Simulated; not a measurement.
# F6PtRb2, a composed functional: a self-consistent calculation at fixed positions

Program: an electronic-structure code (development build), plane waves with its own PAW datasets. The cell is a known structure type with other elements put in, at an estimated volume. It was generated, and needn't be a real material.

## Input

Lengths are in Å, energies in eV and positions fractional. Keys for the starting density, mixing and convergence are left out.

```yaml
crystal:
  lattice:
    - [5.993279, 0.0, 0.0]
    - [-2.996639, 5.190335, 0.0]
    - [0.0, 0.0, 4.827919]
  atoms:
    - { symbol: F, position: [0.15, 0.85, 0.25] }
    - { symbol: F, position: [0.15, 0.3, 0.25] }
    - { symbol: F, position: [0.7, 0.85, 0.25] }
    - { symbol: F, position: [0.85, 0.15, 0.75] }
    - { symbol: F, position: [0.3, 0.15, 0.75] }
    - { symbol: F, position: [0.85, 0.7, 0.75] }
    - { symbol: Pt, position: [0.0, 0.0, 0.0] }
    - { symbol: Rb, position: [0.3333, 0.6667, 0.74] }
    - { symbol: Rb, position: [0.6667, 0.3333, 0.26] }
kpoints:
  mp_grid: { grid: [4, 4, 4], shift: [0.0, 0.0, 0.0] }
magnetization:
  spin_polarized: false
scf:
  occupations: { method: cold, width: 0.1589 }
  lower_state_search: "off"
hamiltonian:
  pseudopotentials: { kind: paw }
  xc: { exchange: r2scan, correlation: pbe }
basis:
  ecutwfc: 500
```

## Result

- Free energy: -23952.7639 eV per cell, -2661.4182 eV per atom (its zero depends on the PAW datasets)
- Energy extrapolated to zero smearing: -23952.7639 eV per cell
- Valence electrons: 78
- k-points at the start of the run: 24
- Spin: not polarised

Electrons near each atom are the smooth valence density's integral over a sphere (radii in Å: F 0.96, Pt 1.40, Rb 1.40). The spheres may overlap, only waves up to 11 Å⁻¹ are summed, and the values aren't ionic charges.

| Atom | Electrons |
|---|---|
| F 1 | 6.73 |
| F 2 | 6.73 |
| F 3 | 6.73 |
| F 4 | 6.73 |
| F 5 | 6.73 |
| F 6 | 6.73 |
| Pt 7 | 17.36 |
| Rb 8 | 7.46 |
| Rb 9 | 7.46 |

Long-wave Fourier components of the smooth valence density, as its integral over the cell times exp(-iG·r), in electrons:

| h k l | d, Å | Re | Im |
|---|---|---|---|
| 1 0 0 | 5.190 | 19.3 | 0.00 |
| 0 1 0 | 5.190 | 19.3 | 0.00 |
| 1 -1 0 | 5.190 | 19.3 | 0.00 |
| 0 0 1 | 4.828 | 13.4 | 0.00 |
| 1 0 1 | 3.535 | 13.0 | 0.00 |
| 1 0 -1 | 3.535 | 11.5 | 0.00 |
| 0 1 1 | 3.535 | 11.5 | 0.00 |
| 0 1 -1 | 3.535 | 13.0 | 0.00 |
| 1 -1 1 | 3.535 | 11.5 | 0.00 |
| 1 -1 -1 | 3.535 | 13.0 | 0.00 |
| 1 1 0 | 2.997 | 8.93 | 0.00 |
| 2 -1 0 | 2.997 | 8.93 | 0.00 |
| 1 -2 0 | 2.997 | 8.93 | 0.00 |
| 2 0 0 | 2.595 | -8.61 | 0.00 |

This state isn't known to be the ground state.
